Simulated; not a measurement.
# Zr4Re8, a composed functional +U: a self-consistent calculation at fixed positions

Program: an electronic-structure code (development build), plane waves with its own PAW datasets. The cell is strained, with displaced atoms. It was generated, and needn't be a real material.

## Input

Lengths are in Å, energies in eV and positions fractional. Keys for the starting density, mixing and convergence are left out.

```yaml
crystal:
  lattice:
    - [5.254028, 0.021996, 0.023763]
    - [-2.607966, 4.536287, 0.036765]
    - [0.038813, 0.091748, 8.716722]
  atoms:
    - { symbol: Zr, position: [0.322963, 0.684645, 0.062407] }
    - { symbol: Zr, position: [0.688283, 0.326037, 0.555434] }
    - { symbol: Zr, position: [0.346092, 0.659832, 0.45096] }
    - { symbol: Zr, position: [0.645276, 0.323755, 0.944076] }
    - { symbol: Re, position: [0.830634, 0.668141, 0.24895] }
    - { symbol: Re, position: [0.187201, 0.827112, 0.753433] }
    - { symbol: Re, position: [0.360601, 0.187866, 0.23885] }
    - { symbol: Re, position: [0.166368, 0.354802, 0.748022] }
    - { symbol: Re, position: [0.823769, 0.160841, 0.253103] }
    - { symbol: Re, position: [0.648963, 0.819746, 0.737256] }
    - { symbol: Re, position: [0.993545, 0.997998, 0.995481] }
    - { symbol: Re, position: [0.985787, 0.998195, 0.493424] }
kpoints:
  mp_grid: { grid: [4, 4, 2], shift: [0.0, 0.5, 0.0] }
magnetization:
  spin_polarized: false
scf:
  occupations: { method: fermi_dirac }
  lower_state_search: "off"
hamiltonian:
  pseudopotentials: { kind: paw }
  xc:
    exchange: { pbe: { weight: 1.0, kappa: 1.222, mu: 0.1706 } }
    correlation: pbesol
  hubbard:
    projectors: all-electron-ortho-atomic
    sites: [{ species: Zr, l: d, u_eff: 6.23 }]
basis:
  ecutwfc: 420
```

## Result

- Free energy: -103152.6219 eV per cell, -8596.0518 eV per atom (its zero depends on the PAW datasets)
- Energy extrapolated to zero smearing: -103152.4690 eV per cell
- Valence electrons: 168
- k-points at the start of the run: 16
- Spin: not polarised

Electrons near each atom are the smooth valence density's integral over a sphere (radii in Å: Zr 1.40, Re 1.40). The spheres may overlap, only waves up to 11 Å⁻¹ are summed, and the values aren't ionic charges.

| Atom | Electrons |
|---|---|
| Zr 1 | 9.93 |
| Zr 2 | 9.95 |
| Zr 3 | 9.96 |
| Zr 4 | 9.92 |
| Re 5 | 14.04 |
| Re 6 | 14.07 |
| Re 7 | 14.01 |
| Re 8 | 14.06 |
| Re 9 | 14.05 |
| Re 10 | 14.08 |
| Re 11 | 13.90 |
| Re 12 | 13.97 |

Eigenvalues of the Hubbard occupation matrices (for one spin):

- Zr 1 4d: 0.21 0.22 0.24 0.36 0.37
- Zr 2 4d: 0.22 0.22 0.23 0.35 0.38
- Zr 3 4d: 0.22 0.24 0.26 0.33 0.35
- Zr 4 4d: 0.21 0.23 0.24 0.34 0.38

Long-wave Fourier components of the smooth valence density, as its integral over the cell times exp(-iG·r), in electrons:

| h k l | d, Å | Re | Im |
|---|---|---|---|
| 0 0 1 | 8.715 | -0.51 | -0.19 |
| 1 0 0 | 4.565 | 12.5 | 1.68 |
| 0 1 0 | 4.546 | 15.2 | 1.20 |
| 1 -1 0 | 4.533 | 12.7 | 3.14 |
| 0 0 2 | 4.357 | -19.2 | -2.35 |
| 1 0 1 | 4.075 | 11.4 | -3.50 |
| 0 1 1 | 4.066 | -9.57 | -2.24 |
| 1 -1 -1 | 4.026 | 11.2 | -1.99 |
| 1 -1 1 | 4.017 | -11.7 | -7.76 |
| 1 0 -1 | 4.014 | -12.6 | -3.26 |
| 0 1 -1 | 3.996 | 11.9 | 1.02 |
| 1 0 2 | 3.181 | 2.37 | 3.04 |
| 0 1 2 | 3.180 | 3.82 | -0.22 |
| 1 -1 -2 | 3.146 | 0.85 | -1.94 |

This state isn't known to be the ground state.
